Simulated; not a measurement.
# N2CeSr, PBE: a self-consistent calculation at fixed positions

Program: an electronic-structure code (development build), plane waves with its own PAW datasets. The cell matches entry 1532026 of the Crystallography Open Database, at 0.999 times its volume per atom.

## Input

Lengths are in Å, energies in eV and positions fractional. Keys for the starting density, mixing and convergence are left out.

```yaml
crystal:
  lattice:
    - [1.80997, 3.13496, 0.0]
    - [-1.80997, 3.13496, 0.0]
    - [-1.80997, 1.044983, 5.982926]
  atoms:
    - { symbol: "N", position: [0.2361, 0.5278, 0.7083] }
    - { symbol: "N", position: [0.7639, 0.4722, 0.2917] }
    - { symbol: Ce, position: [0.5, 0.0, 0.5] }
    - { symbol: Sr, position: [0.0, 0.0, 0.0] }
kpoints:
  mp_grid: { grid: [6, 6, 3], shift: [0.0, 0.5, 0.5] }
magnetization:
  spin_polarized: false
scf:
  occupations: { method: fermi_dirac }
  lower_state_search: "off"
hamiltonian:
  pseudopotentials: { kind: paw }
  xc: pbe
basis:
  ecutwfc: 420
```

## Result

- Free energy: -10892.4926 eV per cell, -2723.1232 eV per atom (its zero depends on the PAW datasets)
- Energy extrapolated to zero smearing: -10892.4918 eV per cell
- Valence electrons: 32
- k-points at the start of the run: 33
- Spin: not polarised

Electrons near each atom are the smooth valence density's integral over a sphere (radii in Å: N 1.02, Ce 1.40, Sr 1.40). The spheres may overlap, only waves up to 11 Å⁻¹ are summed, and the values aren't ionic charges.

| Atom | Electrons |
|---|---|
| N 1 | 4.77 |
| N 2 | 4.77 |
| Ce 3 | 9.48 |
| Sr 4 | 8.15 |

Long-wave Fourier components of the smooth valence density, as its integral over the cell times exp(-iG·r), in electrons:

| h k l | d, Å | Re | Im |
|---|---|---|---|
| 0 0 1 | 5.983 | -3.74 | 0.00 |
| 1 0 0 | 3.088 | 0.71 | 0.00 |
| 1 1 0 | 3.088 | 0.71 | 0.00 |
| 0 1 1 | 3.088 | 0.71 | 0.00 |
| 0 0 2 | 2.991 | 3.07 | 0.00 |
| 1 1 1 | 2.960 | 2.21 | 0.00 |
| 0 1 0 | 2.960 | 2.21 | 0.00 |
| 1 0 -1 | 2.960 | 2.21 | 0.00 |
| 0 1 2 | 2.570 | 12.9 | 0.00 |
| 1 0 1 | 2.570 | 12.9 | 0.00 |
| 1 1 -1 | 2.570 | 12.9 | 0.00 |
| 1 0 -2 | 2.361 | 2.85 | 0.00 |
| 1 1 2 | 2.361 | 2.85 | 0.00 |
| 0 1 -1 | 2.361 | 2.85 | 0.00 |

This state isn't known to be the ground state.
